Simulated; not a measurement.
# O8Cr2K3Li, BLYP: a self-consistent calculation at fixed positions

Program: an electronic-structure code (development build), plane waves with its own PAW datasets. The cell is a known structure type with other elements put in, at an estimated volume. It was generated, and needn't be a real material.

## Input

Lengths are in Å, energies in eV and positions fractional. Keys for the starting density, mixing and convergence are left out.

```yaml
crystal:
  lattice:
    - [5.72110913, 0.0, 0.0]
    - [-2.86055407, 4.95462879, 0.0]
    - [0.0, 0.0, 7.34720078]
  atoms:
    - { symbol: O, position: [0.1812, 0.8188, 0.3025] }
    - { symbol: O, position: [0.1812, 0.3624, 0.3025] }
    - { symbol: O, position: [0.6376, 0.8188, 0.3025] }
    - { symbol: O, position: [0.8188, 0.1812, 0.6975] }
    - { symbol: O, position: [0.3624, 0.1812, 0.6975] }
    - { symbol: O, position: [0.8188, 0.6376, 0.6975] }
    - { symbol: O, position: [0.33333, 0.66667, 0.0114] }
    - { symbol: O, position: [0.66667, 0.33333, 0.9886] }
    - { symbol: Cr, position: [0.33333, 0.66667, 0.22657], spin: 3.0 }
    - { symbol: Cr, position: [0.66667, 0.33333, 0.77343], spin: 3.0 }
    - { symbol: K, position: [0.33333, 0.66667, 0.66767] }
    - { symbol: K, position: [0.66667, 0.33333, 0.33233] }
    - { symbol: Li, position: [0.0, 0.0, 0.5] }
    - { symbol: K, position: [0.0, 0.0, 0.0] }
kpoints:
  mp_grid: { grid: [4, 4, 3], shift: [0.0, 0.0, 0.5] }
magnetization:
  spin_polarized: true
scf:
  occupations: { method: fermi_dirac }
hamiltonian:
  pseudopotentials: { kind: paw }
  xc: blyp
basis:
  ecutwfc: 420
```

## Result

- Free energy: -16169.1090 eV per cell, -1154.9364 eV per atom (its zero depends on the PAW datasets)
- Energy extrapolated to zero smearing: -16169.1090 eV per cell
- Valence electrons: 106
- k-points at the start of the run: 9
- Spin: collinear, with every site's spin moment under 0.01 μB

Electrons near each atom are the smooth valence density's integral over a sphere (radii in Å: O 0.95, Cr 1.40, K 1.40, Li 1.40). The spheres may overlap, only waves up to 11 Å⁻¹ are summed, and the values aren't ionic charges.

| Atom | Electrons |
|---|---|
| O 1 | 5.76 |
| O 2 | 5.76 |
| O 3 | 5.76 |
| O 4 | 5.76 |
| O 5 | 5.76 |
| O 6 | 5.76 |
| O 7 | 5.77 |
| O 8 | 5.77 |
| Cr 9 | 17.70 |
| Cr 10 | 17.70 |
| K 11 | 7.88 |
| K 12 | 7.88 |
| Li 13 | 2.58 |
| K 14 | 7.83 |

Long-wave Fourier components of the smooth valence density, as its integral over the cell times exp(-iG·r), in electrons:

| h k l | d, Å | Re | Im |
|---|---|---|---|
| 0 0 1 | 7.347 | 1.53 | 0.00 |
| 0 1 0 | 4.955 | -12.7 | 0.00 |
| 1 0 0 | 4.955 | -12.7 | 0.00 |
| 1 -1 0 | 4.955 | -12.7 | 0.00 |
| 0 1 1 | 4.108 | 19.9 | 0.00 |
| 0 1 -1 | 4.108 | -20.1 | 0.00 |
| 1 0 1 | 4.108 | -20.1 | 0.00 |
| 1 0 -1 | 4.108 | 19.9 | 0.00 |
| 1 -1 1 | 4.108 | 19.9 | 0.00 |
| 1 -1 -1 | 4.108 | -20.1 | 0.00 |
| 0 0 2 | 3.674 | -31.6 | 0.00 |
| 0 1 2 | 2.951 | 19.6 | 0.00 |
| 0 1 -2 | 2.951 | 4.92 | 0.00 |
| 1 -1 2 | 2.951 | 19.6 | 0.00 |

This state isn't known to be the ground state.
